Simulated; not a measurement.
# Pb2Pd2, a composed functional: a self-consistent calculation at fixed positions

Program: an electronic-structure code (development build), plane waves with its own PAW datasets. The cell is a known structure type with other elements put in, at an estimated volume. It was generated, and needn't be a real material.

## Input

Lengths are in Å, energies in eV and positions fractional. Keys for the starting density, mixing and convergence are left out.

```yaml
crystal:
  lattice:
    - [4.21919938, 0.0, 0.0]
    - [0.0, 4.21919938, 0.0]
    - [0.0, 0.0, 5.33153146]
  atoms:
    - { symbol: Pb, position: [0.0, 0.5, 0.23851] }
    - { symbol: Pb, position: [0.5, 0.0, 0.76149] }
    - { symbol: Pd, position: [0.0, 0.0, 0.0] }
    - { symbol: Pd, position: [0.5, 0.5, 0.0] }
kpoints:
  mp_grid: { grid: [4, 4, 4], shift: [0.5, 0.5, 0.5] }
magnetization:
  spin_polarized: false
scf:
  occupations: { method: gaussian, width: 0.071 }
  lower_state_search: "off"
hamiltonian:
  pseudopotentials: { kind: paw }
  xc:
    exchange: { pbe: { weight: 1.0, kappa: 0.848, mu: 0.2473 } }
    correlation: { pbe: { weight: 1.0, beta: 0.0634 } }
basis:
  ecutwfc: 420
```

## Result

- Free energy: -37902.9255 eV per cell, -9475.7314 eV per atom (its zero depends on the PAW datasets)
- Energy extrapolated to zero smearing: -37902.9187 eV per cell
- Valence electrons: 64
- k-points at the start of the run: 6
- Spin: not polarised

Electrons near each atom are the smooth valence density's integral over a sphere (radii in Å: Pb 1.40, Pd 1.40). The spheres may overlap, only waves up to 11 Å⁻¹ are summed, and the values aren't ionic charges.

| Atom | Electrons |
|---|---|
| Pb 1 | 12.46 |
| Pb 2 | 12.46 |
| Pd 3 | 17.79 |
| Pd 4 | 17.79 |

Long-wave Fourier components of the smooth valence density, as the integral over the cell of the density times exp(-iG·r), in electrons:

| h k l | d, Å | Re | Im |
|---|---|---|---|
| 0 0 1 | 5.332 | 32.7 | 0.00 |
| 0 1 1 | 3.308 | 0.00 | 16.4 |
| 0 1 -1 | 3.308 | 0.00 | -16.4 |
| 1 0 1 | 3.308 | 0.00 | -16.4 |
| 1 0 -1 | 3.308 | 0.00 | 16.4 |
| 1 1 0 | 2.983 | 8.39 | 0.00 |
| 1 -1 0 | 2.983 | 8.39 | 0.00 |
| 0 0 2 | 2.666 | 8.02 | 0.00 |
| 1 1 1 | 2.603 | 19.7 | 0.00 |
| 1 1 -1 | 2.603 | 19.7 | 0.00 |
| 1 -1 1 | 2.603 | 19.7 | 0.00 |
| 1 -1 -1 | 2.603 | 19.7 | 0.00 |
| 0 1 2 | 2.254 | 0.00 | 1.52 |
| 0 1 -2 | 2.254 | 0.00 | -1.52 |

This state isn't known to be the ground state.
